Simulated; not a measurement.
# Sb4Ce4Cu2, PBE: a self-consistent calculation at fixed positions

Program: an electronic-structure code (development build), plane waves with its own PAW datasets. The cell is a known structure type with other elements put in, then strained and with its atoms displaced. It was generated, and needn't be a real material.

## Input

Lengths are in Å, energies in eV and positions fractional. Keys for the starting density, mixing and convergence are left out.

```yaml
crystal:
  lattice:
    - [7.734211, 0.000665, -0.006293]
    - [0.000665, 7.744758, -0.004335]
    - [-0.003709, -0.002555, 4.550994]
  atoms:
    - { symbol: Sb, position: [0.373501, 0.863446, 0.966246] }
    - { symbol: Sb, position: [0.097487, 0.385571, 0.000142] }
    - { symbol: Sb, position: [0.631202, 0.097854, 0.001363] }
    - { symbol: Sb, position: [0.887446, 0.61676, 0.973023] }
    - { symbol: Ce, position: [0.18589, 0.688107, 0.500282] }
    - { symbol: Ce, position: [0.315787, 0.178637, 0.485772] }
    - { symbol: Ce, position: [0.828196, 0.330112, 0.540774] }
    - { symbol: Ce, position: [0.684858, 0.812285, 0.49944] }
    - { symbol: Cu, position: [0.982651, 0.004218, 0.994485] }
    - { symbol: Cu, position: [0.48521, 0.511145, 0.981385] }
kpoints:
  mp_grid: { grid: [3, 3, 4], shift: [0.5, 0.5, 0.0] }
magnetization:
  spin_polarized: false
scf:
  occupations: { method: fermi_dirac }
  lower_state_search: "off"
hamiltonian:
  pseudopotentials: { kind: paw }
  xc: pbe
basis:
  ecutwfc: 420
```

## Result

- Free energy: -65493.9261 eV per cell, -6549.3926 eV per atom (its zero depends on the PAW datasets)
- Energy extrapolated to zero smearing: -65493.3922 eV per cell
- Valence electrons: 146
- k-points at the start of the run: 19
- Spin: not polarised

Electrons near each atom are the smooth valence density's integral over a sphere (radii in Å: Sb 1.40, Ce 1.40, Cu 1.40). The spheres may overlap, only waves up to 11 Å⁻¹ are summed, and the values aren't ionic charges.

| Atom | Electrons |
|---|---|
| Sb 1 | 13.31 |
| Sb 2 | 13.45 |
| Sb 3 | 13.26 |
| Sb 4 | 13.46 |
| Ce 5 | 9.39 |
| Ce 6 | 9.28 |
| Ce 7 | 9.37 |
| Ce 8 | 9.35 |
| Cu 9 | 18.18 |
| Cu 10 | 18.14 |

Long-wave Fourier components of the smooth valence density, as its integral over the cell times exp(-iG·r), in electrons:

| h k l | d, Å | Re | Im |
|---|---|---|---|
| 0 1 0 | 7.745 | -0.77 | 4.16 |
| 1 0 0 | 7.734 | 3.35 | 1.23 |
| 1 1 0 | 5.473 | 2.74 | -0.81 |
| 1 -1 0 | 5.472 | -0.55 | 7.76 |
| 0 0 1 | 4.551 | 49.2 | 8.16 |
| 0 1 -1 | 3.926 | 2.20 | 4.09 |
| 1 0 -1 | 3.925 | 3.30 | 2.18 |
| 0 1 1 | 3.922 | -2.11 | -0.63 |
| 1 0 1 | 3.920 | 0.51 | 1.36 |
| 0 2 0 | 3.872 | 19.8 | -2.16 |
| 2 0 0 | 3.867 | 18.9 | 7.75 |
| 1 1 -1 | 3.503 | 11.7 | -0.30 |
| 1 -1 -1 | 3.500 | 10.1 | 9.31 |
| 1 -1 1 | 3.498 | 11.8 | 5.82 |

This state isn't known to be the ground state.
